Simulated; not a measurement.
# Lu2Si2Au2, PBE: a self-consistent calculation at fixed positions

Program: an electronic-structure code (development build), plane waves with its own PAW datasets. The cell matches entry 1510227 of the Crystallography Open Database, at 1.050 times its volume per atom.

## Input

Lengths are in Å, energies in eV and positions fractional. Keys for the starting density, mixing and convergence are left out.

```yaml
crystal:
  lattice:
    - [2.168345, 3.755684, 0.0]
    - [-2.168345, 3.755684, 0.0]
    - [0.0, 0.0, 7.267794]
  atoms:
    - { symbol: Lu, position: [0.0, 0.0, 0.0] }
    - { symbol: Lu, position: [0.0, 0.0, 0.5] }
    - { symbol: Si, position: [0.3333, 0.3334, 0.295] }
    - { symbol: Si, position: [0.3334, 0.3333, 0.705] }
    - { symbol: Au, position: [0.6667, 0.6666, 0.222] }
    - { symbol: Au, position: [0.6666, 0.6667, 0.778] }
kpoints:
  mp_grid: { grid: [5, 5, 3], shift: [0.0, 0.0, 0.0] }
magnetization:
  spin_polarized: false
scf:
  occupations: { method: fermi_dirac }
  lower_state_search: "off"
hamiltonian:
  pseudopotentials: { kind: paw }
  xc: pbe
basis:
  ecutwfc: 420
```

## Result

- Free energy: -57039.6754 eV per cell, -9506.6126 eV per atom (its zero depends on the PAW datasets)
- Energy extrapolated to zero smearing: -57039.6507 eV per cell
- Valence electrons: 96
- k-points at the start of the run: 24
- Spin: not polarised

Electrons near each atom are the smooth valence density's integral over a sphere (radii in Å: Lu 1.40, Si 1.40, Au 1.40). The spheres may overlap, only waves up to 11 Å⁻¹ are summed, and the values aren't ionic charges.

| Atom | Electrons |
|---|---|
| Lu 1 | 22.83 |
| Lu 2 | 22.91 |
| Si 3 | 3.42 |
| Si 4 | 3.42 |
| Au 5 | 18.03 |
| Au 6 | 18.03 |

Long-wave Fourier components of the smooth valence density, as the integral over the cell of the density times exp(-iG·r), in electrons:

| h k l | d, Å | Re | Im |
|---|---|---|---|
| 0 0 1 | 7.268 | 4.25 | 0.00 |
| 1 1 0 | 3.756 | 22.8 | -20.9 |
| 0 1 0 | 3.756 | 22.8 | 20.9 |
| 1 0 0 | 3.756 | 22.8 | 20.9 |
| 0 0 2 | 3.634 | 9.77 | 0.00 |
| 1 1 1 | 3.337 | -1.84 | -4.60 |
| 1 1 -1 | 3.337 | -1.84 | -4.60 |
| 0 1 1 | 3.337 | -1.85 | 4.60 |
| 0 1 -1 | 3.337 | -1.84 | 4.59 |
| 1 0 1 | 3.337 | -1.84 | 4.59 |
| 1 0 -1 | 3.337 | -1.85 | 4.60 |
| 1 1 2 | 2.611 | 41.4 | 15.6 |
| 1 1 -2 | 2.611 | 41.4 | 15.6 |
| 0 1 2 | 2.611 | 41.4 | -15.5 |

This state isn't known to be the ground state.
